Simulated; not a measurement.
# Rb4Pd2O8, PBE: a self-consistent calculation at fixed positions

Program: an electronic-structure code (development build), plane waves with its own PAW datasets. The cell is a known structure type with other elements put in, then strained and with its atoms displaced. It was generated, and needn't be a real material.

## Input

Lengths are in Å, energies in eV and positions fractional. Keys for the starting density, mixing and convergence are left out.

```yaml
crystal:
  lattice:
    - [0.05048, 0.251467, 6.371739]
    - [4.719073, -4.670072, 3.03922]
    - [4.556508, 4.557987, -2.965554]
  atoms:
    - { symbol: Rb, position: [0.310963, 0.865136, 0.497596] }
    - { symbol: Rb, position: [0.181238, 0.500493, 0.854296] }
    - { symbol: Rb, position: [0.670738, 0.118438, 0.491873] }
    - { symbol: Rb, position: [0.831605, 0.511747, 0.151545] }
    - { symbol: Pd, position: [0.18959, 0.003016, 0.997873] }
    - { symbol: Pd, position: [0.656002, 0.005906, 0.9906] }
    - { symbol: O, position: [0.215727, 0.106334, 0.2969] }
    - { symbol: O, position: [0.336268, 0.711096, 0.088748] }
    - { symbol: O, position: [0.089054, 0.881936, 0.726571] }
    - { symbol: O, position: [0.897381, 0.308807, 0.869909] }
    - { symbol: O, position: [0.723023, 0.695706, 0.85535] }
    - { symbol: O, position: [0.876501, 0.892661, 0.292757] }
    - { symbol: O, position: [0.543412, 0.270486, 0.108428] }
    - { symbol: O, position: [0.445115, 0.086548, 0.707725] }
kpoints:
  mp_grid: { grid: [4, 3, 3], shift: [0.0, 0.0, 0.5] }
magnetization:
  spin_polarized: false
scf:
  occupations: { method: fermi_dirac }
  lower_state_search: "off"
hamiltonian:
  pseudopotentials: { kind: paw }
  xc: pbe
basis:
  ecutwfc: 420
```

## Result

- Free energy: -31535.3378 eV per cell, -2252.5241 eV per atom (its zero depends on the PAW datasets)
- Energy extrapolated to zero smearing: -31534.9143 eV per cell
- Valence electrons: 120
- k-points at the start of the run: 19
- Spin: not polarised

Electrons near each atom are the smooth valence density's integral over a sphere (radii in Å: Rb 1.40, Pd 1.40, O 0.95). The spheres may overlap, only waves up to 11 Å⁻¹ are summed, and the values aren't ionic charges.

| Atom | Electrons |
|---|---|
| Rb 1 | 7.70 |
| Rb 2 | 7.58 |
| Rb 3 | 7.58 |
| Rb 4 | 7.57 |
| Pd 5 | 17.16 |
| Pd 6 | 17.27 |
| O 7 | 5.43 |
| O 8 | 5.42 |
| O 9 | 5.45 |
| O 10 | 5.35 |
| O 11 | 5.36 |
| O 12 | 5.42 |
| O 13 | 5.45 |
| O 14 | 5.49 |

Long-wave Fourier components of the smooth valence density, as its integral over the cell times exp(-iG·r), in electrons:

| h k l | d, Å | Re | Im |
|---|---|---|---|
| 0 1 0 | 6.704 | 39.9 | 1.09 |
| 0 0 1 | 6.540 | 37.4 | 2.77 |
| 1 0 0 | 5.478 | -2.54 | -2.87 |
| 1 1 0 | 5.286 | -2.08 | -2.27 |
| 1 0 -1 | 5.201 | -2.51 | 1.39 |
| 1 1 -1 | 5.094 | -2.88 | 0.25 |
| 0 1 -1 | 4.728 | 6.11 | -0.14 |
| 0 1 1 | 4.636 | 3.10 | -1.36 |
| 1 -1 0 | 3.643 | -13.4 | -12.4 |
| 1 0 1 | 3.617 | 3.08 | 3.69 |
| 1 1 1 | 3.540 | -5.24 | -8.23 |
| 1 -1 -1 | 3.538 | 3.79 | 8.56 |
| 1 2 0 | 3.476 | 7.76 | 8.79 |
| 1 2 -1 | 3.438 | -7.61 | -5.49 |

This state isn't known to be the ground state.
